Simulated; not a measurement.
# Cs2Lu2Cd2Te6, a composed functional: a self-consistent calculation at fixed positions

Program: an electronic-structure code (development build), plane waves with its own PAW datasets. The cell is a slab in vacuum. It was generated, and needn't be a real material.

## Input

Lengths are in Å, energies in eV and positions fractional. Keys for the starting density, mixing and convergence are left out.

```yaml
crystal:
  lattice:
    - [8.654258, 0.0, 0.0]
    - [-1.040889, 12.392301, 0.0]
    - [0.0, 0.0, 20.70733101]
  atoms:
    - { symbol: Cs, position: [0.541071, 0.195078, 0.474602] }
    - { symbol: Cs, position: [0.556855, 0.688484, 0.47657991] }
    - { symbol: Lu, position: [0.09487, 0.373581, 0.58951736] }
    - { symbol: Lu, position: [0.050088, 0.943887, 0.48363899] }
    - { symbol: Cd, position: [0.091644, 0.237586, 0.43181363] }
    - { symbol: Cd, position: [0.994741, 0.661857, 0.54397754] }
    - { symbol: Te, position: [0.277238, 0.437667, 0.44886797] }
    - { symbol: Te, position: [0.771165, 0.962933, 0.41048265] }
    - { symbol: Te, position: [0.822477, 0.47307, 0.5177975] }
    - { symbol: Te, position: [0.340021, 0.952173, 0.57091594] }
    - { symbol: Te, position: [0.972003, 0.159619, 0.55033722] }
    - { symbol: Te, position: [0.144437, 0.712972, 0.43478566] }
kpoints:
  mp_grid: { grid: [2, 2, 1], shift: [0.5, 0.5, 0.0] }
magnetization:
  spin_polarized: false
scf:
  occupations: { method: fermi_dirac }
  lower_state_search: "off"
hamiltonian:
  pseudopotentials: { kind: paw }
  xc: { exchange: r2scan, correlation: pbe }
efield:
  axis: 3
  dipole_correction: true
  amplitude: 0.217
basis:
  ecutwfc: 500
```

## Result

- Free energy: -99359.0720 eV per cell, -8279.9227 eV per atom (its zero depends on the PAW datasets)
- Energy extrapolated to zero smearing: -99358.9619 eV per cell
- Valence electrons: 204
- k-points at the start of the run: 2
- Spin: not polarised

Electrons near each atom are the smooth valence density's integral over a sphere (radii in Å: Cs 1.40, Lu 1.40, Cd 1.40, Te 1.40). The spheres may overlap, only waves up to 11 Å⁻¹ are summed, and the values aren't ionic charges.

| Atom | Electrons |
|---|---|
| Cs 1 | 6.69 |
| Cs 2 | 6.69 |
| Lu 3 | 22.62 |
| Lu 4 | 22.61 |
| Cd 5 | 18.58 |
| Cd 6 | 18.67 |
| Te 7 | 14.03 |
| Te 8 | 14.09 |
| Te 9 | 14.10 |
| Te 10 | 14.03 |
| Te 11 | 14.15 |
| Te 12 | 14.10 |

Long-wave Fourier components of the smooth valence density, as its integral over the cell times exp(-iG·r), in electrons:

| h k l | d, Å | Re | Im |
|---|---|---|---|
| 0 0 1 | 20.707 | -188 | -1.40 |
| 0 1 0 | 12.392 | 2.30 | -9.92 |
| 0 1 1 | 10.634 | 4.03 | -1.67 |
| 0 1 -1 | 10.634 | -7.43 | 16.7 |
| 0 0 2 | 10.354 | 144 | 2.65 |
| 1 0 0 | 8.624 | 83.5 | -33.5 |
| 1 0 1 | 7.961 | -72.8 | 36.3 |
| 1 0 -1 | 7.961 | -81.1 | 23.7 |
| 0 1 2 | 7.946 | -8.33 | 13.7 |
| 0 1 -2 | 7.946 | 9.14 | -16.0 |
| 1 -1 0 | 7.374 | 2.16 | 18.1 |
| 1 -1 1 | 6.947 | 4.25 | -27.4 |
| 1 -1 -1 | 6.947 | -9.85 | 3.06 |
| 0 0 3 | 6.902 | -86.0 | -3.81 |

This state isn't known to be the ground state.
